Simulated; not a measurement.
# Cr8Sb8, PBE: a self-consistent calculation at fixed positions

Program: an electronic-structure code (development build), plane waves with its own PAW datasets. The cell is disordered. It was generated, and needn't be a real material.

## Input

Lengths are in Å, energies in eV and positions fractional. Keys for the starting density, mixing and convergence are left out.

```yaml
crystal:
  lattice:
    - [7.504291, 1.134329, -0.089553]
    - [0.667912, 7.178279, 1.0568]
    - [0.429507, -0.081801, 6.704348]
  atoms:
    - { symbol: Cr, position: [0.889415, 0.47078, 0.779993] }
    - { symbol: Cr, position: [0.50889, 0.604514, 0.756585] }
    - { symbol: Cr, position: [0.968198, 0.115597, 0.620291] }
    - { symbol: Cr, position: [0.332744, 0.174802, 0.256073] }
    - { symbol: Cr, position: [0.265807, 0.328627, 0.847757] }
    - { symbol: Cr, position: [0.795273, 0.421121, 0.263072] }
    - { symbol: Cr, position: [0.178974, 0.857694, 0.36646] }
    - { symbol: Cr, position: [0.123074, 0.727446, 0.772201] }
    - { symbol: Sb, position: [0.625664, 0.244308, 0.996855] }
    - { symbol: Sb, position: [0.922161, 0.756184, 0.134063] }
    - { symbol: Sb, position: [0.536843, 0.294354, 0.536959] }
    - { symbol: Sb, position: [0.352863, 0.995821, 0.66084] }
    - { symbol: Sb, position: [0.321757, 0.564952, 0.130184] }
    - { symbol: Sb, position: [0.008284, 0.127485, 0.046861] }
    - { symbol: Sb, position: [0.677322, 0.926393, 0.422966] }
    - { symbol: Sb, position: [0.534574, 0.881532, 0.036707] }
kpoints:
  mp_grid: { grid: [3, 3, 3], shift: [0.5, 0.0, 0.0] }
magnetization:
  spin_polarized: false
scf:
  occupations: { method: fermi_dirac }
  lower_state_search: "off"
hamiltonian:
  pseudopotentials: { kind: paw }
  xc: pbe
basis:
  ecutwfc: 420
```

## Result

- Free energy: -78879.2651 eV per cell, -4929.9541 eV per atom (its zero depends on the PAW datasets)
- Energy extrapolated to zero smearing: -78878.7563 eV per cell
- Valence electrons: 232
- k-points at the start of the run: 14
- Spin: not polarised

Electrons near each atom are the smooth valence density's integral over a sphere (radii in Å: Cr 1.40, Sb 1.40). The spheres may overlap, only waves up to 11 Å⁻¹ are summed, and the values aren't ionic charges.

| Atom | Electrons |
|---|---|
| Cr 1 | 12.88 |
| Cr 2 | 13.08 |
| Cr 3 | 12.89 |
| Cr 4 | 13.17 |
| Cr 5 | 13.13 |
| Cr 6 | 12.90 |
| Cr 7 | 13.05 |
| Cr 8 | 13.05 |
| Sb 9 | 13.21 |
| Sb 10 | 13.20 |
| Sb 11 | 13.18 |
| Sb 12 | 13.28 |
| Sb 13 | 13.15 |
| Sb 14 | 13.16 |
| Sb 15 | 13.11 |
| Sb 16 | 13.13 |

Long-wave Fourier components of the smooth valence density, as the integral over the cell of the density times exp(-iG·r), in electrons:

| h k l | d, Å | Re | Im |
|---|---|---|---|
| 1 0 0 | 7.374 | -9.78 | -10.5 |
| 0 1 0 | 7.019 | 10.8 | -10.9 |
| 0 0 1 | 6.653 | 17.6 | 4.15 |
| 1 1 0 | 5.800 | 10.4 | 0.25 |
| 0 1 1 | 5.178 | -15.1 | -12.9 |
| 1 0 1 | 4.983 | 15.0 | -1.97 |
| 1 0 -1 | 4.897 | -5.51 | -1.81 |
| 1 1 1 | 4.662 | 5.49 | 11.0 |
| 1 -1 0 | 4.582 | -5.79 | -18.7 |
| 0 1 -1 | 4.541 | -23.5 | 14.6 |
| 1 1 -1 | 4.130 | -16.4 | -0.09 |
| 1 -1 -1 | 3.912 | 10.8 | 18.6 |
| 2 0 0 | 3.687 | 10.1 | 9.46 |
| 1 -1 1 | 3.649 | -5.67 | 14.3 |

This state isn't known to be the ground state. Spin polarisation was switched off, and a magnetic state may lie much lower.
